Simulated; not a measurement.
# Cs2NaVCl6, r2SCAN: a self-consistent calculation at fixed positions

Program: an electronic-structure code (development build), plane waves with its own PAW datasets. The cell matches entry 4514492 of the Crystallography Open Database, at 0.965 times its volume per atom.

## Input

Lengths are in Å, energies in eV and positions fractional. Keys for the starting density, mixing and convergence are left out.

```yaml
crystal:
  lattice:
    - [0.0, 5.11386229, 5.11386229]
    - [5.11386229, 0.0, 5.11386229]
    - [5.11386229, 5.11386229, 0.0]
  atoms:
    - { symbol: Cs, position: [0.25, 0.25, 0.25] }
    - { symbol: Cs, position: [0.75, 0.75, 0.75] }
    - { symbol: Na, position: [0.5, 0.5, 0.5] }
    - { symbol: V, position: [0.0, 0.0, 0.0] }
    - { symbol: Cl, position: [0.23135, 0.76865, 0.76865] }
    - { symbol: Cl, position: [0.76865, 0.23135, 0.76865] }
    - { symbol: Cl, position: [0.76865, 0.23135, 0.23135] }
    - { symbol: Cl, position: [0.23135, 0.76865, 0.23135] }
    - { symbol: Cl, position: [0.76865, 0.76865, 0.23135] }
    - { symbol: Cl, position: [0.23135, 0.23135, 0.76865] }
kpoints:
  mp_grid: { grid: [3, 3, 3], shift: [0.0, 0.0, 0.0] }
magnetization:
  spin_polarized: false
scf:
  occupations: { method: fermi_dirac }
  lower_state_search: "off"
hamiltonian:
  pseudopotentials: { kind: paw }
  xc: r2scan
basis:
  ecutwfc: 500
```

## Result

- Free energy: -22297.8891 eV per cell, -2229.7889 eV per atom (its zero depends on the PAW datasets)
- Energy extrapolated to zero smearing: -22297.7101 eV per cell
- Valence electrons: 82
- k-points at the start of the run: 4
- Spin: not polarised

Electrons near each atom are the smooth valence density's integral over a sphere (radii in Å: Cs 1.40, Na 1.40, V 1.40, Cl 1.28). The spheres may overlap, only waves up to 11 Å⁻¹ are summed, and the values aren't ionic charges.

| Atom | Electrons |
|---|---|
| Cs 1 | 6.69 |
| Cs 2 | 6.69 |
| Na 3 | 8.27 |
| V 4 | 12.16 |
| Cl 5 | 6.27 |
| Cl 6 | 6.27 |
| Cl 7 | 6.27 |
| Cl 8 | 6.27 |
| Cl 9 | 6.27 |
| Cl 10 | 6.27 |

Long-wave Fourier components of the smooth valence density, as its integral over the cell times exp(-iG·r), in electrons:

| h k l | d, Å | Re | Im |
|---|---|---|---|
| 0 0 1 | 5.905 | 7.34 | 0.00 |
| 0 1 0 | 5.905 | 7.34 | 0.00 |
| 1 0 0 | 5.905 | 7.34 | 0.00 |
| 1 1 1 | 5.905 | 7.34 | 0.00 |
| 0 1 1 | 5.114 | 18.1 | 0.00 |
| 1 0 1 | 5.114 | 18.1 | 0.00 |
| 1 1 0 | 5.114 | 18.1 | 0.00 |
| 1 2 1 | 3.616 | 16.1 | 0.00 |
| 2 1 1 | 3.616 | 16.1 | 0.00 |
| 0 1 -1 | 3.616 | 16.1 | 0.00 |
| 1 0 -1 | 3.616 | 16.1 | 0.00 |
| 1 1 2 | 3.616 | 16.1 | 0.00 |
| 1 -1 0 | 3.616 | 16.1 | 0.00 |
| 0 1 2 | 3.084 | 0.83 | 0.00 |

This state isn't known to be the ground state.
